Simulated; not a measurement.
# Si4Hf4, r2SCAN: a self-consistent calculation at fixed positions

Program: an electronic-structure code (development build), plane waves with its own PAW datasets. The cell is strained, with displaced atoms. It was generated, and needn't be a real material.

## Input

Lengths are in Å, energies in eV and positions fractional. Keys for the starting density, mixing and convergence are left out.

```yaml
crystal:
  lattice:
    - [6.818083, 0.016887, -0.001321]
    - [0.009246, 3.719927, -0.008277]
    - [-0.001001, -0.01146, 5.124165]
  atoms:
    - { symbol: Si, position: [0.0425, 0.240248, 0.567505] }
    - { symbol: Si, position: [0.465396, 0.701805, 0.138285] }
    - { symbol: Si, position: [0.545974, 0.203201, 0.880864] }
    - { symbol: Si, position: [0.941149, 0.767312, 0.363361] }
    - { symbol: Hf, position: [0.141728, 0.272434, 0.109834] }
    - { symbol: Hf, position: [0.339645, 0.746069, 0.615368] }
    - { symbol: Hf, position: [0.681209, 0.279664, 0.344919] }
    - { symbol: Hf, position: [0.828325, 0.741015, 0.847804] }
kpoints:
  mp_grid: { grid: [3, 5, 4], shift: [0.5, 0.5, 0.0] }
magnetization:
  spin_polarized: false
scf:
  occupations: { method: fermi_dirac }
  lower_state_search: "off"
hamiltonian:
  pseudopotentials: { kind: paw }
  xc: r2scan
basis:
  ecutwfc: 500
```

## Result

- Free energy: -65493.1660 eV per cell, -8186.6458 eV per atom (its zero depends on the PAW datasets)
- Energy extrapolated to zero smearing: -65493.1312 eV per cell
- Valence electrons: 120
- k-points at the start of the run: 31
- Spin: not polarised

Electrons near each atom are the smooth valence density's integral over a sphere (radii in Å: Si 1.40, Hf 1.40). The spheres may overlap, only waves up to 11 Å⁻¹ are summed, and the values aren't ionic charges.

| Atom | Electrons |
|---|---|
| Si 1 | 4.16 |
| Si 2 | 4.00 |
| Si 3 | 3.98 |
| Si 4 | 4.24 |
| Hf 5 | 24.19 |
| Hf 6 | 24.10 |
| Hf 7 | 24.39 |
| Hf 8 | 24.21 |

Long-wave Fourier components of the smooth valence density, as its integral over the cell times exp(-iG·r), in electrons:

| h k l | d, Å | Re | Im |
|---|---|---|---|
| 1 0 0 | 6.818 | 3.44 | 4.53 |
| 0 0 1 | 5.124 | 0.33 | -0.81 |
| 1 0 -1 | 4.097 | 20.9 | 1.71 |
| 1 0 1 | 4.096 | 25.0 | -0.10 |
| 0 1 0 | 3.720 | -7.78 | 0.46 |
| 2 0 0 | 3.409 | -29.5 | -0.03 |
| 1 1 0 | 3.272 | 1.26 | -6.47 |
| 1 -1 0 | 3.259 | -1.61 | 3.70 |
| 0 1 -1 | 3.017 | 47.8 | -10.1 |
| 0 1 1 | 3.004 | -48.6 | -2.84 |
| 2 0 -1 | 2.839 | 44.4 | -7.41 |
| 2 0 1 | 2.838 | -37.7 | -10.3 |
| 1 1 -1 | 2.763 | -36.0 | 9.34 |
| 1 -1 1 | 2.754 | 34.4 | 8.38 |

This state isn't known to be the ground state.
